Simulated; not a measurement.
# LaCo2B2, r2SCAN: a self-consistent calculation at fixed positions

Program: an electronic-structure code (development build), plane waves with its own PAW datasets. The cell is strained, with displaced atoms. It was generated, and needn't be a real material.

## Input

Lengths are in Å, energies in eV and positions fractional. Keys for the starting density, mixing and convergence are left out.

```yaml
crystal:
  lattice:
    - [-0.007336, 3.586629, -0.005942]
    - [3.591836, -0.007336, 0.005147]
    - [1.78498, 1.79804, -5.090932]
  atoms:
    - { symbol: La, position: [0.985825, 0.009753, 0.006251] }
    - { symbol: Co, position: [0.726914, 0.232162, 0.511949] }
    - { symbol: Co, position: [0.219626, 0.751324, 0.508977] }
    - { symbol: B, position: [0.349647, 0.387491, 0.246699] }
    - { symbol: B, position: [0.601749, 0.644113, 0.747807] }
kpoints:
  mp_grid: { grid: [5, 5, 4], shift: [0.0, 0.5, 0.0] }
magnetization:
  spin_polarized: false
scf:
  occupations: { method: fermi_dirac }
  lower_state_search: "off"
hamiltonian:
  pseudopotentials: { kind: paw }
  xc: r2scan
basis:
  ecutwfc: 500
```

## Result

- Free energy: -16841.3296 eV per cell, -3368.2659 eV per atom (its zero depends on the PAW datasets)
- Energy extrapolated to zero smearing: -16841.2756 eV per cell
- Valence electrons: 51
- k-points at the start of the run: 51
- Spin: not polarised

Electrons near each atom are the smooth valence density's integral over a sphere (radii in Å: La 1.40, Co 1.39, B 1.15). The spheres may overlap, only waves up to 11 Å⁻¹ are summed, and the values aren't ionic charges.

| Atom | Electrons |
|---|---|
| La 1 | 8.40 |
| Co 2 | 17.02 |
| Co 3 | 17.00 |
| B 4 | 2.70 |
| B 5 | 2.78 |

Long-wave Fourier components of the smooth valence density, as its integral over the cell times exp(-iG·r), in electrons:

| h k l | d, Å | Re | Im |
|---|---|---|---|
| 0 0 1 | 5.090 | -22.9 | 1.71 |
| 0 1 0 | 3.390 | 4.23 | 0.01 |
| 1 0 1 | 3.386 | 1.69 | -0.25 |
| 0 1 1 | 3.384 | 1.11 | -0.28 |
| 1 0 0 | 3.379 | 3.17 | 0.18 |
| 0 0 2 | 2.545 | 23.4 | -3.32 |
| 1 -1 0 | 2.543 | -17.9 | -1.69 |
| 1 1 1 | 2.533 | -17.7 | -3.41 |
| 0 1 -1 | 2.470 | 2.43 | -0.41 |
| 1 0 2 | 2.469 | 4.87 | 0.30 |
| 0 1 2 | 2.463 | 4.82 | -0.53 |
| 1 0 -1 | 2.461 | 3.62 | 0.44 |
| 1 -1 1 | 2.279 | 23.3 | 1.30 |
| 1 -1 -1 | 2.271 | 22.9 | 4.22 |

This state isn't known to be the ground state.
